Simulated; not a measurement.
# Ba2Zn2S2O2, a composed functional: a self-consistent calculation at fixed positions

Program: an electronic-structure code (development build), plane waves with its own PAW datasets. The cell is a known structure type with other elements put in, at an estimated volume, with no exact symmetry. It was generated, and needn't be a real material. It carries a charge of -2 e.

## Input

Lengths are in Å, energies in eV and positions fractional. Keys for the starting density, mixing and convergence are left out.

```yaml
crystal:
  lattice:
    - [3.91744532, 0.0364821, -0.0475427]
    - [1.89954147, -6.29731444, 0.11747418]
    - [0.0734098, 0.1344423, -6.03680176]
  atoms:
    - { symbol: Ba, position: [0.407533, 0.215538, 0.762271] }
    - { symbol: Ba, position: [0.60191, 0.787532, 0.261545] }
    - { symbol: Zn, position: [0.105173, 0.813984, 0.754322] }
    - { symbol: Zn, position: [0.881781, 0.206245, 0.247214] }
    - { symbol: S, position: [0.690779, 0.603002, 0.750174] }
    - { symbol: S, position: [0.310074, 0.394697, 0.253757] }
    - { symbol: O, position: [0.003232, 0.986672, 0.006668] }
    - { symbol: O, position: [0.982273, 0.995899, 0.507301] }
kpoints:
  mp_grid: { grid: [5, 3, 3], shift: [0.0, 0.5, 0.5] }
magnetization:
  spin_polarized: false
scf:
  occupations: { method: cold, width: 0.0159 }
  lower_state_search: "off"
hamiltonian:
  pseudopotentials: { kind: paw }
  xc: { exchange: rpw86, correlation: lyp }
total_charge: -2
basis:
  ecutwfc: 420
```

## Result

- Free energy: -21664.9258 eV per cell, -2708.1157 eV per atom (its zero depends on the PAW datasets)
- Energy extrapolated to zero smearing: -21664.9257 eV per cell
- Valence electrons: 70
- k-points at the start of the run: 23
- Spin: not polarised

Electrons near each atom are the smooth valence density's integral over a sphere (radii in Å: Ba 1.40, Zn 1.40, S 1.32, O 0.95). The spheres may overlap, only waves up to 11 Å⁻¹ are summed, and the values aren't ionic charges.

| Atom | Electrons |
|---|---|
| Ba 1 | 7.59 |
| Ba 2 | 7.58 |
| Zn 3 | 12.18 |
| Zn 4 | 11.89 |
| S 5 | 5.59 |
| S 6 | 5.63 |
| O 7 | 5.78 |
| O 8 | 5.74 |

Long-wave Fourier components of the smooth valence density, as the integral over the cell of the density times exp(-iG·r), in electrons:

| h k l | d, Å | Re | Im |
|---|---|---|---|
| 0 1 0 | 6.310 | 13.8 | 0.06 |
| 0 0 1 | 6.031 | 0.39 | 0.03 |
| 0 1 -1 | 4.460 | 12.7 | -1.46 |
| 0 1 1 | 4.266 | -12.4 | 0.66 |
| 1 0 0 | 3.759 | 13.9 | 1.32 |
| 1 1 0 | 3.721 | 17.1 | 0.89 |
| 1 0 1 | 3.243 | 10.4 | -0.58 |
| 1 1 1 | 3.180 | -7.75 | 0.43 |
| 0 2 0 | 3.155 | -9.35 | 2.90 |
| 1 1 -1 | 3.154 | 8.45 | -0.44 |
| 1 0 -1 | 3.140 | -9.60 | -1.27 |
| 0 0 2 | 3.015 | -20.2 | 0.53 |
| 1 -1 0 | 2.892 | 9.78 | -0.78 |
| 0 2 -1 | 2.848 | 2.15 | -0.99 |

This state isn't known to be the ground state.
